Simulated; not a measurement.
# Bi4S4Br4, PBE: a self-consistent calculation at fixed positions

Program: an electronic-structure code (development build), plane waves with its own PAW datasets. The cell is a slab in vacuum. It was generated, and needn't be a real material.

## Input

Lengths are in Å, energies in eV and positions fractional. Keys for the starting density, mixing and convergence are left out.

```yaml
crystal:
  lattice:
    - [4.019671, 0.0, 0.0]
    - [-0.366957, -9.654368, 0.0]
    - [0.0, 0.0, 22.46179083]
  atoms:
    - { symbol: Bi, position: [0.194768, 0.13761, 0.40211062] }
    - { symbol: Bi, position: [0.848048, 0.865931, 0.64365086] }
    - { symbol: Bi, position: [0.236707, 0.354345, 0.58842895] }
    - { symbol: Bi, position: [0.784347, 0.621131, 0.4865647] }
    - { symbol: S, position: [0.249096, 0.034113, 0.63547302] }
    - { symbol: S, position: [0.780908, 0.950353, 0.4258509] }
    - { symbol: S, position: [0.200061, 0.475561, 0.45483522] }
    - { symbol: S, position: [0.765794, 0.541239, 0.60353123] }
    - { symbol: Br, position: [0.295498, 0.821683, 0.52437171] }
    - { symbol: Br, position: [0.758974, 0.179255, 0.5471972] }
    - { symbol: Br, position: [0.226045, 0.691838, 0.35634914] }
    - { symbol: Br, position: [0.776944, 0.327444, 0.36815929] }
kpoints:
  mp_grid: { grid: [5, 2, 1], shift: [0.0, 0.5, 0.0] }
magnetization:
  spin_polarized: false
scf:
  occupations: { method: fermi_dirac }
hamiltonian:
  pseudopotentials: { kind: paw }
  xc: pbe
basis:
  ecutwfc: 420
efield:
  axis: 3
  dipole_correction: true
```

## Result

- Free energy: -64326.8438 eV per cell, -5360.5703 eV per atom (its zero depends on the PAW datasets)
- Energy extrapolated to zero smearing: -64326.7732 eV per cell
- Valence electrons: 112
- k-points at the start of the run: 5
- Spin: not polarised

Electrons near each atom are the smooth valence density's integral over a sphere (radii in Å: Bi 1.40, S 1.32, Br 1.40). The spheres may overlap, only waves up to 11 Å⁻¹ are summed, and the values aren't ionic charges.

| Atom | Electrons |
|---|---|
| Bi 1 | 12.69 |
| Bi 2 | 12.81 |
| Bi 3 | 12.68 |
| Bi 4 | 12.77 |
| S 5 | 5.37 |
| S 6 | 5.16 |
| S 7 | 5.33 |
| S 8 | 5.27 |
| Br 9 | 6.06 |
| Br 10 | 6.12 |
| Br 11 | 5.89 |
| Br 12 | 6.10 |

Long-wave Fourier components of the smooth valence density, as its integral over the cell times exp(-iG·r), in electrons:

| h k l | d, Å | Re | Im |
|---|---|---|---|
| 0 0 1 | 22.462 | -90.4 | 5.82 |
| 0 0 2 | 11.231 | 40.2 | -6.89 |
| 0 1 0 | 9.654 | -0.20 | -0.09 |
| 0 1 1 | 8.870 | -2.12 | 4.49 |
| 0 1 -1 | 8.870 | 8.80 | -2.90 |
| 0 0 3 | 7.487 | 7.12 | 2.56 |
| 0 1 2 | 7.321 | -4.25 | -1.77 |
| 0 1 -2 | 7.321 | -15.7 | 0.33 |
| 0 1 3 | 5.917 | 14.5 | -10.8 |
| 0 1 -3 | 5.917 | 14.3 | 3.02 |
| 0 0 4 | 5.615 | -27.9 | 3.48 |
| 0 1 4 | 4.854 | -21.0 | 25.5 |
| 0 1 -4 | 4.854 | -4.89 | 0.88 |
| 0 2 0 | 4.827 | -2.53 | 0.41 |

This state isn't known to be the ground state.
